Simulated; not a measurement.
# Ba2Ag2Bi2, RPBE: a self-consistent calculation at fixed positions

Program: an electronic-structure code (development build), plane waves with its own PAW datasets. The cell is strained, with displaced atoms. It was generated, and needn't be a real material.

## Input

Lengths are in Å, energies in eV and positions fractional. Keys for the starting density, mixing and convergence are left out.

```yaml
crystal:
  lattice:
    - [4.76572, 0.024753, -0.004845]
    - [-2.361423, 4.257156, 0.025607]
    - [-0.008945, 0.049429, 8.926966]
  atoms:
    - { symbol: Ba, position: [0.999444, 0.062667, 0.005481] }
    - { symbol: Ba, position: [0.0127, 0.982054, 0.554396] }
    - { symbol: Ag, position: [0.340416, 0.682689, 0.21139] }
    - { symbol: Ag, position: [0.765456, 0.441219, 0.716086] }
    - { symbol: Bi, position: [0.438041, 0.688597, 0.740527] }
    - { symbol: Bi, position: [0.676692, 0.280974, 0.227945] }
kpoints:
  mp_grid: { grid: [4, 4, 2], shift: [0.5, 0.5, 0.0] }
magnetization:
  spin_polarized: false
scf:
  occupations: { method: fermi_dirac }
  lower_state_search: "off"
hamiltonian:
  pseudopotentials: { kind: paw }
  xc: rpbe
basis:
  ecutwfc: 420
```

## Result

- Free energy: -51939.7722 eV per cell, -8656.6287 eV per atom (its zero depends on the PAW datasets)
- Energy extrapolated to zero smearing: -51939.7650 eV per cell
- Valence electrons: 88
- k-points at the start of the run: 16
- Spin: not polarised

Electrons near each atom are the smooth valence density's integral over a sphere (radii in Å: Ba 1.40, Ag 1.40, Bi 1.40). The spheres may overlap, only waves up to 11 Å⁻¹ are summed, and the values aren't ionic charges.

| Atom | Electrons |
|---|---|
| Ba 1 | 7.46 |
| Ba 2 | 7.52 |
| Ag 3 | 18.16 |
| Ag 4 | 18.35 |
| Bi 5 | 13.23 |
| Bi 6 | 13.06 |

Long-wave Fourier components of the smooth valence density, as the integral over the cell of the density times exp(-iG·r), in electrons:

| h k l | d, Å | Re | Im |
|---|---|---|---|
| 0 0 1 | 8.927 | 2.11 | 2.76 |
| 0 0 2 | 4.463 | -39.1 | -22.2 |
| 0 1 0 | 4.269 | -16.0 | 6.37 |
| 1 0 0 | 4.179 | -10.4 | 7.36 |
| 1 -1 0 | 4.143 | -13.2 | 4.38 |
| 0 1 1 | 3.868 | 0.17 | -7.85 |
| 0 1 -1 | 3.835 | 2.47 | 7.85 |
| 1 0 1 | 3.790 | -15.3 | 1.49 |
| 1 0 -1 | 3.780 | 11.5 | -9.85 |
| 1 -1 -1 | 3.768 | -10.7 | -3.46 |
| 1 -1 1 | 3.748 | 7.43 | 17.4 |
| 0 1 2 | 3.102 | 28.9 | -1.39 |
| 0 1 -2 | 3.068 | 23.7 | -12.8 |
| 1 0 2 | 3.056 | 23.7 | -4.08 |

This state isn't known to be the ground state.
